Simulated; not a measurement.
# Ta2Ge2H2, a composed functional: a self-consistent calculation at fixed positions

Program: an electronic-structure code (development build), plane waves with its own PAW datasets. The cell is disordered. It was generated, and needn't be a real material.

## Input

Lengths are in Å, energies in eV and positions fractional. Keys for the starting density, mixing and convergence are left out.

```yaml
crystal:
  lattice:
    - [4.528956, -0.508006, -1.245866]
    - [0.144951, 3.679057, -0.441355]
    - [0.336142, 0.30005, 5.025089]
  atoms:
    - { symbol: Ta, position: [0.017807, 0.879489, 0.191484] }
    - { symbol: Ta, position: [0.484898, 0.234653, 0.990851] }
    - { symbol: Ge, position: [0.323193, 0.454493, 0.505729] }
    - { symbol: Ge, position: [0.65132, 0.981403, 0.534455] }
    - { symbol: H, position: [0.028206, 0.202376, 0.783496] }
    - { symbol: H, position: [0.573698, 0.743697, 0.199335] }
kpoints:
  mp_grid: { grid: [4, 5, 4], shift: [0.5, 0.0, 0.5] }
magnetization:
  spin_polarized: false
scf:
  occupations: { method: fermi_dirac }
  lower_state_search: "off"
hamiltonian:
  pseudopotentials: { kind: paw }
  xc: { exchange: { rpbe: 0.86, slater: 0.14 }, correlation: pbe }
basis:
  ecutwfc: 420
```

## Result

- Free energy: -28388.1823 eV per cell, -4731.3637 eV per atom (its zero depends on the PAW datasets)
- Energy extrapolated to zero smearing: -28388.1309 eV per cell
- Valence electrons: 56
- k-points at the start of the run: 40
- Spin: not polarised

Electrons near each atom are the smooth valence density's integral over a sphere (radii in Å: Ta 1.40, Ge 1.40, H 0.66). The spheres may overlap, only waves up to 11 Å⁻¹ are summed, and the values aren't ionic charges.

| Atom | Electrons |
|---|---|
| Ta 1 | 11.10 |
| Ta 2 | 11.14 |
| Ge 3 | 13.39 |
| Ge 4 | 13.26 |
| H 5 | 0.56 |
| H 6 | 0.67 |

Long-wave Fourier components of the smooth valence density, as its integral over the cell times exp(-iG·r), in electrons:

| h k l | d, Å | Re | Im |
|---|---|---|---|
| 0 0 1 | 4.927 | -9.77 | -5.60 |
| 1 0 0 | 4.618 | -11.9 | -2.72 |
| 1 0 -1 | 3.785 | 7.50 | 8.36 |
| 0 1 0 | 3.697 | 7.20 | -4.33 |
| 1 0 1 | 3.067 | 3.91 | -6.66 |
| 0 1 -1 | 3.056 | -3.31 | -0.77 |
| 1 -1 0 | 2.961 | 6.60 | 5.34 |
| 0 1 1 | 2.868 | 7.54 | -5.38 |
| 1 1 0 | 2.817 | -1.18 | 24.5 |
| 1 1 -1 | 2.657 | 3.71 | -3.89 |
| 1 -1 -1 | 2.633 | 5.07 | -16.8 |
| 0 0 2 | 2.464 | 16.5 | -7.12 |
| 1 -1 1 | 2.452 | -5.53 | -23.0 |
| 1 0 -2 | 2.390 | -18.5 | -0.58 |

This state isn't known to be the ground state.
